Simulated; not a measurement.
# TmS2Rb, r2SCAN with spin-orbit coupling: a self-consistent calculation at fixed positions

Program: an electronic-structure code (development build), plane waves with its own PAW datasets. The cell is strained, with displaced atoms. It was generated, and needn't be a real material.

## Input

Lengths are in Å, energies in eV and positions fractional. Keys for the starting density, mixing and convergence are left out.

```yaml
crystal:
  lattice:
    - [2.050345, 3.489699, -0.023699]
    - [-2.059756, 3.495133, -0.003061]
    - [-2.095702, 1.137595, 7.671429]
  atoms:
    - { symbol: Tm, position: [0.511415, 0.016284, 0.479353], spin: 2, spin_axis: [-0.18775, -0.64571, -0.74015] }
    - { symbol: S, position: [0.256186, 0.5394, 0.678752] }
    - { symbol: S, position: [0.764133, 0.541324, 0.284881] }
    - { symbol: Rb, position: [0.984295, 0.030455, 0.000759] }
kpoints:
  mp_grid: { grid: [5, 5, 3], shift: [0.5, 0.5, 0.5] }
magnetization:
  noncollinear: true
  spin_orbit: true
scf:
  occupations: { method: cold, width: 0.0287 }
hamiltonian:
  pseudopotentials: { kind: paw_fr }
  xc: r2scan
basis:
  ecutwfc: 500
```

## Result

- Free energy: -17993.0046 eV per cell, -4498.2511 eV per atom (its zero depends on the PAW datasets)
- Energy extrapolated to zero smearing: -17993.0046 eV per cell
- Valence electrons: 44
- k-points at the start of the run: 75
- Spin: spinor wavefunctions
- Total spin moment of the cell: about (-0.4, -1.2, -1.4) μB

Electrons near each atom are the smooth valence density's integral over a sphere (radii in Å: Tm 1.40, S 1.32, Rb 1.40). The spheres may overlap, only waves up to 11 Å⁻¹ are summed, and the values aren't ionic charges. The spin moments are the program's own, under a smooth weight round each atom that overlaps its neighbours', so an atom can show some of a neighbour's spin and they needn't add up to the total.

| Atom | Electrons | Spin moment (x, y, z), μB |
|---|---|---|
| Tm 1 | 20.60 | -0.34, -1.14, -1.31 |
| S 2 | 5.35 | -0.01, -0.03, -0.03 |
| S 3 | 5.41 | -0.01, -0.02, -0.02 |
| Rb 4 | 7.50 | 0.00, 0.00, 0.00 |

Long-wave Fourier components of the smooth valence density, as its integral over the cell times exp(-iG·r), in electrons:

| h k l | d, Å | Re | Im |
|---|---|---|---|
| 0 0 1 | 7.665 | -16.8 | -3.16 |
| 0 0 2 | 3.833 | 16.5 | 3.10 |
| 0 1 1 | 3.508 | -9.66 | -1.75 |
| 1 0 0 | 3.490 | -11.7 | 1.70 |
| 1 1 0 | 3.457 | -11.8 | 2.49 |
| 1 0 -1 | 3.394 | 15.0 | -1.73 |
| 0 1 0 | 3.384 | 14.9 | -0.95 |
| 1 1 1 | 3.334 | 15.4 | 0.03 |
| 0 1 2 | 3.025 | 23.9 | 1.49 |
| 1 0 1 | 2.996 | 24.8 | 1.56 |
| 1 1 -1 | 2.995 | 23.7 | -7.21 |
| 1 0 -2 | 2.821 | -7.65 | 4.46 |
| 0 1 -1 | 2.802 | -9.42 | 2.15 |
| 1 1 2 | 2.771 | -8.15 | -1.92 |

This state isn't known to be the ground state. An open f shell has many self-consistent states, and a run often ends in a higher one.
